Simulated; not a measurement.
# O6Ho2CrTe, PBE: a self-consistent calculation at fixed positions

Program: an electronic-structure code (development build), plane waves with its own PAW datasets. The cell is a known structure type with other elements put in, at an estimated volume. It was generated, and needn't be a real material.

## Input

Lengths are in Å, energies in eV and positions fractional. Keys for the starting density, mixing and convergence are left out.

```yaml
crystal:
  lattice:
    - [0.0, 5.28477717, 0.0]
    - [5.28477717, 0.0, 0.0]
    - [2.64238809, 2.64238809, -4.11937763]
  atoms:
    - { symbol: O, position: [0.206, 0.297, 0.0] }
    - { symbol: O, position: [0.297, 0.794, 0.0] }
    - { symbol: O, position: [0.794, 0.703, 0.0] }
    - { symbol: O, position: [0.703, 0.206, 0.0] }
    - { symbol: O, position: [0.28, 0.28, 0.44] }
    - { symbol: O, position: [0.72, 0.72, 0.56] }
    - { symbol: Ho, position: [0.75, 0.25, 0.5] }
    - { symbol: Ho, position: [0.25, 0.75, 0.5] }
    - { symbol: Cr, position: [0.0, 0.0, 0.0] }
    - { symbol: Te, position: [0.5, 0.5, 0.0] }
kpoints:
  mp_grid: { grid: [4, 4, 5], shift: [0.5, 0.5, 0.5] }
magnetization:
  spin_polarized: true
scf:
  occupations: { method: cold, width: 0.0277 }
hamiltonian:
  pseudopotentials: { kind: paw }
  xc: pbe
basis:
  ecutwfc: 420
```

## Result

- Free energy: -36403.1768 eV per cell, -3640.3177 eV per atom (its zero depends on the PAW datasets)
- Energy extrapolated to zero smearing: -36403.1777 eV per cell
- Valence electrons: 108
- k-points at the start of the run: 40 (the crystal's symmetry wasn't imposed)
- Spin: collinear
- Total spin moment of the cell: about 10.1 μB

Electrons near each atom are the smooth valence density's integral over a sphere (radii in Å: O 0.95, Ho 1.40, Cr 1.40, Te 1.40). The spheres may overlap, only waves up to 11 Å⁻¹ are summed, and the values aren't ionic charges. The spin moments are the program's own, from other spheres that don't overlap.

| Atom | Electrons | Spin moment, μB |
|---|---|---|
| O 1 | 5.86 | 0.03 |
| O 2 | 5.86 | 0.03 |
| O 3 | 5.86 | 0.03 |
| O 4 | 5.86 | 0.03 |
| O 5 | 5.84 | 0.02 |
| O 6 | 5.84 | 0.02 |
| Ho 7 | 18.96 | 3.16 |
| Ho 8 | 18.96 | 3.16 |
| Cr 9 | 14.26 | 2.65 |
| Te 10 | 16.19 | 0.01 |

Long-wave Fourier components of the smooth valence density, as its integral over the cell times exp(-iG·r), in electrons:

| h k l | d, Å | Re | Im |
|---|---|---|---|
| 0 1 0 | 4.448 | -2.67 | 0.00 |
| 1 0 0 | 4.448 | -2.68 | 0.00 |
| 0 1 1 | 4.448 | -2.67 | 0.00 |
| 1 0 1 | 4.448 | -2.68 | 0.00 |
| 0 0 1 | 4.119 | 1.28 | 0.00 |
| 1 -1 0 | 3.737 | -1.19 | 0.00 |
| 1 1 1 | 3.737 | -1.18 | 0.00 |
| 1 1 0 | 2.768 | 34.0 | 0.00 |
| 1 -1 1 | 2.768 | 34.0 | 0.00 |
| 1 -1 -1 | 2.768 | 34.0 | 0.00 |
| 1 1 2 | 2.768 | 34.0 | 0.00 |
| 0 2 1 | 2.642 | 36.2 | 0.00 |
| 2 0 1 | 2.642 | 36.2 | 0.00 |
| 0 1 -1 | 2.437 | 4.46 | 0.00 |

This state isn't known to be the ground state. An open f shell has many self-consistent states, and a run often ends in a higher one.
